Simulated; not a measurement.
# NdCu, r2SCAN: a self-consistent calculation at fixed positions

Program: an electronic-structure code (development build), plane waves with its own PAW datasets. The cell is a known structure type with other elements put in, at an estimated volume. It was generated, and needn't be a real material.

## Input

Lengths are in Å, energies in eV and positions fractional. Keys for the starting density, mixing and convergence are left out.

```yaml
crystal:
  lattice:
    - [3.688388, 0.0, 0.0]
    - [0.0, 3.688388, 0.0]
    - [0.0, 0.0, 3.354788]
  atoms:
    - { symbol: Nd, position: [0.5, 0.5, 0.5] }
    - { symbol: Cu, position: [0.0, 0.0, 0.0] }
kpoints:
  mp_grid: { grid: [5, 5, 5], shift: [0.0, 0.0, 0.0] }
magnetization:
  spin_polarized: false
scf:
  occupations: { method: fermi_dirac }
  lower_state_search: standard
hamiltonian:
  pseudopotentials: { kind: paw }
  xc: r2scan
basis:
  ecutwfc: 500
```

## Result

- Free energy: -13973.8496 eV per cell, -6986.9248 eV per atom (its zero depends on the PAW datasets)
- Energy extrapolated to zero smearing: -13973.6936 eV per cell
- Valence electrons: 33
- k-points at the start of the run: 63 (the crystal's symmetry wasn't imposed)
- Spin: not polarised

Electrons near each atom are the smooth valence density's integral over a sphere (radii in Å: Nd 1.40, Cu 1.40). The spheres may overlap, only waves up to 11 Å⁻¹ are summed, and the values aren't ionic charges.

| Atom | Electrons |
|---|---|
| Nd 1 | 11.57 |
| Cu 2 | 18.45 |

Long-wave Fourier components of the smooth valence density, as its integral over the cell times exp(-iG·r), in electrons:

| h k l | d, Å | Re | Im |
|---|---|---|---|
| 0 1 0 | 3.688 | 7.71 | 0.00 |
| 1 0 0 | 3.688 | 7.72 | 0.00 |
| 0 0 1 | 3.355 | 7.94 | 0.00 |
| 1 1 0 | 2.608 | 18.9 | 0.00 |
| 1 -1 0 | 2.608 | 18.9 | 0.00 |
| 0 1 1 | 2.482 | 18.1 | 0.00 |
| 0 1 -1 | 2.482 | 18.1 | 0.00 |
| 1 0 1 | 2.482 | 18.1 | 0.00 |
| 1 0 -1 | 2.482 | 18.1 | 0.00 |
| 1 1 1 | 2.059 | 8.04 | 0.00 |
| 1 1 -1 | 2.059 | 8.04 | 0.00 |
| 1 -1 1 | 2.059 | 8.04 | 0.00 |
| 1 -1 -1 | 2.059 | 8.04 | 0.00 |
| 0 2 0 | 1.844 | 13.1 | 0.00 |

This state isn't known to be the ground state.
